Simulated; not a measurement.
# O2AgNi, r2SCAN0: a self-consistent calculation at fixed positions

Program: an electronic-structure code (development build), plane waves with its own PAW datasets. The cell is a known structure type with other elements put in, at an estimated volume. It was generated, and needn't be a real material.

## Input

Lengths are in Å, energies in eV and positions fractional. Keys for the starting density, mixing and convergence are left out.

```yaml
crystal:
  lattice:
    - [0.0, 2.807079, 0.0]
    - [3.035939, -1.40354, 0.0]
    - [1.812419, 0.0, -5.582358]
  atoms:
    - { symbol: O, position: [0.1457, 0.2914, 0.301] }
    - { symbol: O, position: [0.8543, 0.7086, 0.699] }
    - { symbol: Ag, position: [0.0, 0.0, 0.0] }
    - { symbol: Ni, position: [0.5, 0.0, 0.5], spin: 2.0 }
kpoints:
  mp_grid: { grid: [7, 6, 3], shift: [0, 0, 0] }
magnetization:
  spin_polarized: true
scf:
  occupations: { method: fermi_dirac }
hamiltonian:
  pseudopotentials: { kind: paw }
  xc: r2scan0
basis:
  ecutwfc: 500
```

## Result

- Free energy: -14579.7725 eV per cell, -3644.9431 eV per atom (its zero depends on the PAW datasets)
- Energy extrapolated to zero smearing: -14579.7725 eV per cell
- Valence electrons: 49
- k-points at the start of the run: 64
- Spin: collinear
- Total spin moment of the cell: about 1.0 μB

Electrons near each atom are the smooth valence density's integral over a sphere (radii in Å: O 0.95, Ag 1.40, Ni 1.38). The spheres may overlap, only waves up to 11 Å⁻¹ are summed, and the values aren't ionic charges. The spin moments are the program's own, from other spheres that don't overlap.

| Atom | Electrons | Spin moment, μB |
|---|---|---|
| O 1 | 5.70 | -0.12 |
| O 2 | 5.70 | -0.12 |
| Ag 3 | 18.01 | -0.04 |
| Ni 4 | 18.29 | 1.13 |

Long-wave Fourier components of the smooth valence density, as the integral over the cell of the density times exp(-iG·r), in electrons:

| h k l | d, Å | Re | Im |
|---|---|---|---|
| 0 0 1 | 5.582 | -3.03 | 0.00 |
| 0 1 1 | 2.966 | -8.15 | 0.00 |
| 0 1 0 | 2.888 | 23.2 | 0.00 |
| 0 0 2 | 2.791 | 18.1 | 0.00 |
| 1 0 0 | 2.525 | 3.60 | 0.00 |
| 1 -1 0 | 2.525 | 3.60 | 0.00 |
| 1 0 1 | 2.427 | 15.4 | 0.00 |
| 1 -1 -1 | 2.427 | 15.4 | 0.00 |
| 0 1 2 | 2.414 | 28.5 | 0.00 |
| 0 1 -1 | 2.292 | 5.61 | 0.00 |
| 1 0 -1 | 2.192 | 24.5 | 0.00 |
| 1 -1 1 | 2.192 | 24.5 | 0.00 |
| 1 0 2 | 2.012 | -2.02 | 0.00 |
| 1 -1 -2 | 2.012 | -2.02 | 0.00 |

This state isn't known to be the ground state.
